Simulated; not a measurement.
# Rb6Cl5C3, a composed functional: a self-consistent calculation at fixed positions

Program: an electronic-structure code (development build), plane waves with its own PAW datasets. The cell is a known structure type with other elements put in, at an estimated volume. It was generated, and needn't be a real material.

## Input

Lengths are in Å, energies in eV and positions fractional. Keys for the starting density, mixing and convergence are left out.

```yaml
crystal:
  lattice:
    - [0.0, 4.053167, 0.0]
    - [9.148103, -2.026583, 0.0]
    - [-0.441815, 2.026583, -11.03991]
  atoms:
    - { symbol: Rb, position: [0.68483, 0.82338, 0.45372] }
    - { symbol: Rb, position: [0.31517, 0.17662, 0.54628] }
    - { symbol: Cl, position: [0.6265, 0.3805, 0.1275] }
    - { symbol: Cl, position: [0.3735, 0.6195, 0.8725] }
    - { symbol: Cl, position: [0.255, 0.7492, 0.2392] }
    - { symbol: Cl, position: [0.745, 0.2508, 0.7608] }
    - { symbol: Rb, position: [0.04651, 0.43185, 0.33883] }
    - { symbol: Rb, position: [0.95349, 0.56815, 0.66117] }
    - { symbol: C, position: [0.124, 0.877, 0.629] }
    - { symbol: C, position: [0.876, 0.123, 0.371] }
    - { symbol: C, position: [0.5, 0.5, 0.5] }
    - { symbol: Cl, position: [0.0, 0.0, 0.0] }
    - { symbol: Rb, position: [0.4308, 0.07692, 0.21532] }
    - { symbol: Rb, position: [0.5692, 0.92308, 0.78468] }
kpoints:
  mp_grid: { grid: [5, 2, 2], shift: [0.5, 0.5, 0.5] }
magnetization:
  spin_polarized: false
scf:
  occupations: { method: cold, width: 0.0103 }
  lower_state_search: "off"
hamiltonian:
  pseudopotentials: { kind: paw }
  xc: { exchange: r2scan, correlation: pbe }
basis:
  ecutwfc: 500
```

## Result

- Free energy: -25828.5969 eV per cell, -1844.8998 eV per atom (its zero depends on the PAW datasets)
- Energy extrapolated to zero smearing: -25828.5969 eV per cell
- Valence electrons: 101
- k-points at the start of the run: 10
- Spin: not polarised

Electrons near each atom are the smooth valence density's integral over a sphere (radii in Å: Rb 1.40, Cl 1.28, C 1.06). The spheres may overlap, only waves up to 11 Å⁻¹ are summed, and the values aren't ionic charges.

| Atom | Electrons |
|---|---|
| Rb 1 | 7.52 |
| Rb 2 | 7.52 |
| Cl 3 | 6.13 |
| Cl 4 | 6.13 |
| Cl 5 | 6.21 |
| Cl 6 | 6.21 |
| Rb 7 | 7.52 |
| Rb 8 | 7.52 |
| C 9 | 3.15 |
| C 10 | 3.15 |
| C 11 | 3.13 |
| Cl 12 | 6.15 |
| Rb 13 | 7.51 |
| Rb 14 | 7.51 |

Long-wave Fourier components of the smooth valence density, as its integral over the cell times exp(-iG·r), in electrons:

| h k l | d, Å | Re | Im |
|---|---|---|---|
| 0 0 1 | 11.040 | -12.9 | 0.00 |
| 0 1 0 | 9.141 | 5.17 | 0.00 |
| 0 1 -1 | 7.183 | 8.95 | 0.00 |
| 0 1 1 | 6.906 | -1.71 | 0.00 |
| 0 0 2 | 5.520 | -10.0 | 0.00 |
| 0 1 -2 | 4.811 | 7.50 | 0.00 |
| 0 1 2 | 4.644 | -3.49 | 0.00 |
| 0 2 0 | 4.570 | 5.92 | 0.00 |
| 0 2 -1 | 4.284 | 2.17 | 0.00 |
| 0 2 1 | 4.164 | 9.50 | 0.00 |
| 1 0 0 | 3.901 | -4.59 | 0.00 |
| 1 -1 1 | 3.901 | -4.57 | 0.00 |
| 1 0 1 | 3.889 | -9.32 | 0.00 |
| 1 -1 0 | 3.889 | -9.30 | 0.00 |

This state isn't known to be the ground state.
